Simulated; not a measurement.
# IrMn, a composed functional: a self-consistent calculation at fixed positions

Program: an electronic-structure code (development build), plane waves with its own PAW datasets. The cell is a known structure type with other elements put in, then strained and with its atoms displaced. It was generated, and needn't be a real material.

## Input

Lengths are in Å, energies in eV and positions fractional. Keys for the starting density, mixing and convergence are left out.

```yaml
crystal:
  lattice:
    - [2.954417, -0.056982, -0.07388]
    - [-0.056982, 3.189807, 0.055371]
    - [-0.07388, 0.055371, 3.150959]
  atoms:
    - { symbol: Ir, position: [0.475306, 0.474581, 0.529379] }
    - { symbol: Mn, position: [0.997808, 0.022378, 0.994246] }
kpoints:
  mp_grid: { grid: [6, 6, 6], shift: [0.5, 0.5, 0.5] }
magnetization:
  spin_polarized: false
scf:
  occupations: { method: gaussian, width: 0.0708 }
  lower_state_search: "off"
hamiltonian:
  pseudopotentials: { kind: paw }
  xc: { exchange: rpbe, correlation: lda }
basis:
  ecutwfc: 420
```

## Result

- Free energy: -15967.6241 eV per cell, -7983.8120 eV per atom (its zero depends on the PAW datasets)
- Energy extrapolated to zero smearing: -15967.6163 eV per cell
- Valence electrons: 32
- k-points at the start of the run: 108
- Spin: not polarised

Electrons near each atom are the smooth valence density's integral over a sphere (radii in Å: Ir 1.40, Mn 1.40). The spheres may overlap, only waves up to 11 Å⁻¹ are summed, and the values aren't ionic charges.

| Atom | Electrons |
|---|---|
| Ir 1 | 15.94 |
| Mn 2 | 14.63 |

Long-wave Fourier components of the smooth valence density, as its integral over the cell times exp(-iG·r), in electrons:

| h k l | d, Å | Re | Im |
|---|---|---|---|
| 0 1 0 | 3.187 | 0.30 | -3.23 |
| 0 0 1 | 3.147 | 0.48 | 2.33 |
| 1 0 0 | 2.950 | 0.62 | -1.39 |
| 0 1 1 | 2.278 | 15.5 | -1.06 |
| 1 0 -1 | 2.205 | 14.6 | 2.05 |
| 1 -1 0 | 2.205 | 14.8 | 1.23 |
| 0 1 -1 | 2.203 | 14.4 | 0.81 |
| 1 1 0 | 2.127 | 13.9 | 0.95 |
| 1 0 1 | 2.103 | 14.1 | 0.21 |
| 1 -1 -1 | 1.858 | 2.04 | -0.06 |
| 1 1 -1 | 1.772 | 2.56 | -3.19 |
| 1 -1 1 | 1.758 | 2.08 | 2.05 |
| 1 1 1 | 1.753 | 2.14 | -1.15 |
| 0 2 0 | 1.593 | 8.69 | -0.50 |

This state isn't known to be the ground state.
